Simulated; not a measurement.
# SrSn2Ag2, HSE06: a self-consistent calculation at fixed positions

Program: an electronic-structure code (development build), plane waves with its own PAW datasets. The cell is strained, with displaced atoms. It was generated, and needn't be a real material.

## Input

Lengths are in Å, energies in eV and positions fractional. Keys for the starting density, mixing and convergence are left out.

```yaml
crystal:
  lattice:
    - [-0.003597, 4.659312, -0.005128]
    - [4.608614, -0.003597, -0.016579]
    - [2.32333, 2.334298, -5.792491]
  atoms:
    - { symbol: Sr, position: [0.000593, 0.023318, 0.994007] }
    - { symbol: Sn, position: [0.384484, 0.366719, 0.242938] }
    - { symbol: Sn, position: [0.647975, 0.635615, 0.768633] }
    - { symbol: Ag, position: [0.762505, 0.261495, 0.50062] }
    - { symbol: Ag, position: [0.23711, 0.761631, 0.496697] }
kpoints:
  mp_grid: { grid: [3, 3, 2], shift: [0, 0, 0] }
magnetization:
  spin_polarized: false
scf:
  occupations: { method: fermi_dirac }
hamiltonian:
  pseudopotentials: { kind: paw }
  xc: hse06
basis:
  ecutwfc: 420
```

## Result

The hybrid ran on the mesh above. Its free energy and density were then corrected to a 4×4×3 mesh, by adding the change that a PBE run showed between the two meshes.

- Free energy: -30792.8309 eV per cell, -6158.5662 eV per atom (its zero depends on the PAW datasets)
- Valence electrons: 76
- k-points at the start of the run: 10
- Spin: not polarised

Electrons near each atom are the smooth valence density's integral over a sphere (radii in Å: Sr 1.40, Sn 1.40, Ag 1.40). The spheres may overlap, only waves up to 11 Å⁻¹ are summed, and the values aren't ionic charges.

| Atom | Electrons |
|---|---|
| Sr 1 | 7.99 |
| Sn 2 | 12.38 |
| Sn 3 | 12.38 |
| Ag 4 | 18.15 |
| Ag 5 | 18.17 |

Long-wave Fourier components of the smooth valence density, as its integral over the cell times exp(-iG·r), in electrons:

| h k l | d, Å | Re | Im |
|---|---|---|---|
| 0 0 1 | 5.782 | -24.1 | -0.06 |
| 1 0 1 | 4.325 | -12.8 | 2.47 |
| 1 0 0 | 4.318 | -5.22 | 1.43 |
| 0 1 1 | 4.292 | -9.94 | 0.00 |
| 0 1 0 | 4.271 | -7.49 | -0.84 |
| 1 -1 0 | 3.279 | -4.29 | -2.92 |
| 1 1 1 | 3.274 | -4.68 | -1.38 |
| 1 0 2 | 2.973 | 15.9 | -1.17 |
| 0 1 2 | 2.967 | 12.5 | -0.98 |
| 1 0 -1 | 2.967 | 13.7 | -0.90 |
| 0 1 -1 | 2.946 | 15.1 | -0.48 |
| 0 0 2 | 2.891 | 13.4 | 1.88 |
| 1 1 2 | 2.857 | 32.5 | -2.38 |
| 1 -1 -1 | 2.857 | 30.0 | 1.96 |

This state isn't known to be the ground state.
